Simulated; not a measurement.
# S, PBE: a self-consistent calculation at fixed positions

Program: an electronic-structure code (development build), plane waves with its own PAW datasets. The system is an isolated atom, molecule or cluster in a periodic box.

## Input

Lengths are in Å, energies in eV and positions fractional. Keys for the starting density, mixing and convergence are left out.

```yaml
crystal:
  lattice:
    - [6.717398, 0.0, 0.0]
    - [0.0, 8.612275, 0.0]
    - [0.0, 0.0, 9.470029]
  atoms:
    - { symbol: S, position: [0.458986, 0.848774, 0.362565] }
kpoints:
  mp_grid: { grid: [1, 1, 1], shift: [0.0, 0.0, 0.0] }
magnetization:
  spin_polarized: false
scf:
  occupations: { method: fermi_dirac }
  lower_state_search: "off"
hamiltonian:
  pseudopotentials: { kind: paw }
  xc: pbe
basis:
  ecutwfc: 420
```

## Result

- Free energy: -898.3383 eV per cell, -898.3383 eV per atom (its zero depends on the PAW datasets)
- Energy extrapolated to zero smearing: -898.1474 eV per cell
- Valence electrons: 6
- k-points at the start of the run: 1
- Spin: not polarised

Electrons near each atom are the smooth valence density's integral over a sphere (radii in Å: S 1.32). The spheres may overlap, only waves up to 11 Å⁻¹ are summed, and the values aren't ionic charges.

| Atom | Electrons |
|---|---|
| S 1 | 4.70 |

Long-wave Fourier components of the smooth valence density, as its integral over the cell times exp(-iG·r), in electrons:

| h k l | d, Å | Re | Im |
|---|---|---|---|
| 0 0 1 | 9.470 | -3.55 | -4.15 |
| 0 1 0 | 8.612 | 3.12 | 4.36 |
| 1 0 0 | 6.717 | -4.84 | -1.27 |
| 0 1 1 | 6.372 | 1.18 | -4.75 |
| 0 1 -1 | 6.372 | -4.88 | -0.42 |
| 1 0 1 | 5.479 | 1.98 | 4.11 |
| 1 0 -1 | 5.479 | 3.76 | -2.60 |
| 1 1 0 | 5.297 | -1.59 | -4.19 |
| 1 -1 0 | 5.297 | -3.45 | 2.86 |
| 0 0 2 | 4.735 | -0.65 | 4.12 |
| 1 1 1 | 4.623 | -1.97 | 3.60 |
| 1 1 -1 | 4.623 | 3.86 | 1.38 |
| 1 -1 1 | 4.623 | 4.04 | 0.70 |
| 1 -1 -1 | 4.623 | 0.06 | -4.10 |

This state isn't known to be the ground state.
